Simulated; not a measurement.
# SbYF6, r2SCAN: a self-consistent calculation at fixed positions

Program: an electronic-structure code (development build), plane waves with its own PAW datasets. The cell is a known structure type with other elements put in, at an estimated volume. It was generated, and needn't be a real material.

## Input

Lengths are in Å, energies in eV and positions fractional. Keys for the starting density, mixing and convergence are left out.

```yaml
crystal:
  lattice:
    - [0.0, 4.157711, 4.157711]
    - [4.157711, 0.0, 4.157711]
    - [4.157711, 4.157711, 0.0]
  atoms:
    - { symbol: Sb, position: [0.0, 0.0, 0.0] }
    - { symbol: "Y", position: [0.5, 0.5, 0.5] }
    - { symbol: F, position: [0.774, 0.226, 0.226] }
    - { symbol: F, position: [0.226, 0.774, 0.226] }
    - { symbol: F, position: [0.226, 0.774, 0.774] }
    - { symbol: F, position: [0.774, 0.226, 0.774] }
    - { symbol: F, position: [0.226, 0.226, 0.774] }
    - { symbol: F, position: [0.774, 0.774, 0.226] }
kpoints:
  mp_grid: { grid: [4, 4, 4], shift: [0.0, 0.0, 0.0] }
magnetization:
  spin_polarized: false
scf:
  occupations: { method: methfessel_paxton, width: 0.0896 }
  lower_state_search: "off"
hamiltonian:
  pseudopotentials: { kind: paw }
  xc: r2scan
basis:
  ecutwfc: 500
```

## Result

- Free energy: -15221.0751 eV per cell, -1902.6344 eV per atom (its zero depends on the PAW datasets)
- Energy extrapolated to zero smearing: -15221.0751 eV per cell
- Valence electrons: 68
- k-points at the start of the run: 8
- Spin: not polarised

Electrons near each atom are the smooth valence density's integral over a sphere (radii in Å: Sb 1.40, Y 1.40, F 0.96). The spheres may overlap, only waves up to 11 Å⁻¹ are summed, and the values aren't ionic charges.

| Atom | Electrons |
|---|---|
| Sb 1 | 14.71 |
| Y 2 | 8.73 |
| F 3 | 6.85 |
| F 4 | 6.85 |
| F 5 | 6.85 |
| F 6 | 6.85 |
| F 7 | 6.85 |
| F 8 | 6.85 |

Long-wave Fourier components of the smooth valence density, as its integral over the cell times exp(-iG·r), in electrons:

| h k l | d, Å | Re | Im |
|---|---|---|---|
| 0 0 1 | 4.801 | 9.77 | 0.00 |
| 0 1 0 | 4.801 | 9.77 | 0.00 |
| 1 0 0 | 4.801 | 9.77 | 0.00 |
| 1 1 1 | 4.801 | 9.77 | 0.00 |
| 0 1 1 | 4.158 | 30.7 | 0.00 |
| 1 0 1 | 4.158 | 30.7 | 0.00 |
| 1 1 0 | 4.158 | 30.7 | 0.00 |
| 0 1 -1 | 2.940 | 3.80 | 0.00 |
| 1 0 -1 | 2.940 | 3.80 | 0.00 |
| 1 1 2 | 2.940 | 3.80 | 0.00 |
| 1 2 1 | 2.940 | 3.80 | 0.00 |
| 1 -1 0 | 2.940 | 3.80 | 0.00 |
| 2 1 1 | 2.940 | 3.80 | 0.00 |
| 0 1 2 | 2.507 | 1.99 | 0.00 |

This state isn't known to be the ground state.
